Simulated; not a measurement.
# Cd4Zr2, r2SCANh: a self-consistent calculation at fixed positions

Program: an electronic-structure code (development build), plane waves with its own PAW datasets. The cell is a known structure type with other elements put in, then strained and with its atoms displaced. It was generated, and needn't be a real material.

## Input

Lengths are in Å, energies in eV and positions fractional. Keys for the starting density, mixing and convergence are left out.

```yaml
crystal:
  lattice:
    - [-0.063826, 4.204697, 4.100969]
    - [4.06333, -0.109141, 4.146283]
    - [3.940258, 4.126939, 0.013931]
  atoms:
    - { symbol: Cd, position: [0.602573, 0.673876, 0.614237] }
    - { symbol: Cd, position: [0.168528, 0.547293, 0.654844] }
    - { symbol: Cd, position: [0.589136, 0.640524, 0.111158] }
    - { symbol: Cd, position: [0.636249, 0.079559, 0.639436] }
    - { symbol: Zr, position: [0.940165, 0.998259, 0.993584] }
    - { symbol: Zr, position: [0.243927, 0.349838, 0.209009] }
kpoints:
  mp_grid: { grid: [2, 2, 2], shift: [0, 0, 0] }
magnetization:
  spin_polarized: false
scf:
  occupations: { method: gaussian, width: 0.1124 }
hamiltonian:
  pseudopotentials: { kind: paw }
  xc: r2scanh
basis:
  ecutwfc: 500
```

## Result

The hybrid ran on the mesh above. Its free energy and density were then corrected to a 4×4×4 mesh, by adding the change that an r2SCAN run showed between the two meshes.

- Free energy: -41460.5019 eV per cell, -6910.0837 eV per atom (its zero depends on the PAW datasets)
- Valence electrons: 104
- k-points at the start of the run: 8
- Spin: not polarised

Electrons near each atom are the smooth valence density's integral over a sphere (radii in Å: Cd 1.40, Zr 1.40). The spheres may overlap, only waves up to 11 Å⁻¹ are summed, and the values aren't ionic charges.

| Atom | Electrons |
|---|---|
| Cd 1 | 18.92 |
| Cd 2 | 18.88 |
| Cd 3 | 18.91 |
| Cd 4 | 18.90 |
| Zr 5 | 9.72 |
| Zr 6 | 9.78 |

Long-wave Fourier components of the smooth valence density, as its integral over the cell times exp(-iG·r), in electrons:

| h k l | d, Å | Re | Im |
|---|---|---|---|
| 0 1 0 | 4.866 | -16.3 | 18.0 |
| 1 0 0 | 4.794 | -22.1 | 11.6 |
| 1 1 1 | 4.698 | -7.20 | -17.1 |
| 0 0 1 | 4.675 | -9.08 | 18.9 |
| 1 0 1 | 4.217 | 2.63 | -1.00 |
| 1 1 0 | 4.116 | -6.68 | 7.14 |
| 0 1 1 | 4.030 | -1.44 | 4.11 |
| 1 -1 0 | 2.982 | 12.2 | 29.7 |
| 0 1 -1 | 2.956 | 6.46 | -3.58 |
| 2 1 1 | 2.935 | 8.31 | 11.4 |
| 1 2 1 | 2.901 | 8.38 | 5.75 |
| 1 0 -1 | 2.859 | 10.6 | 1.12 |
| 1 1 2 | 2.850 | 10.5 | -3.01 |
| 1 -1 1 | 2.568 | 9.63 | -25.2 |

This state isn't known to be the ground state.
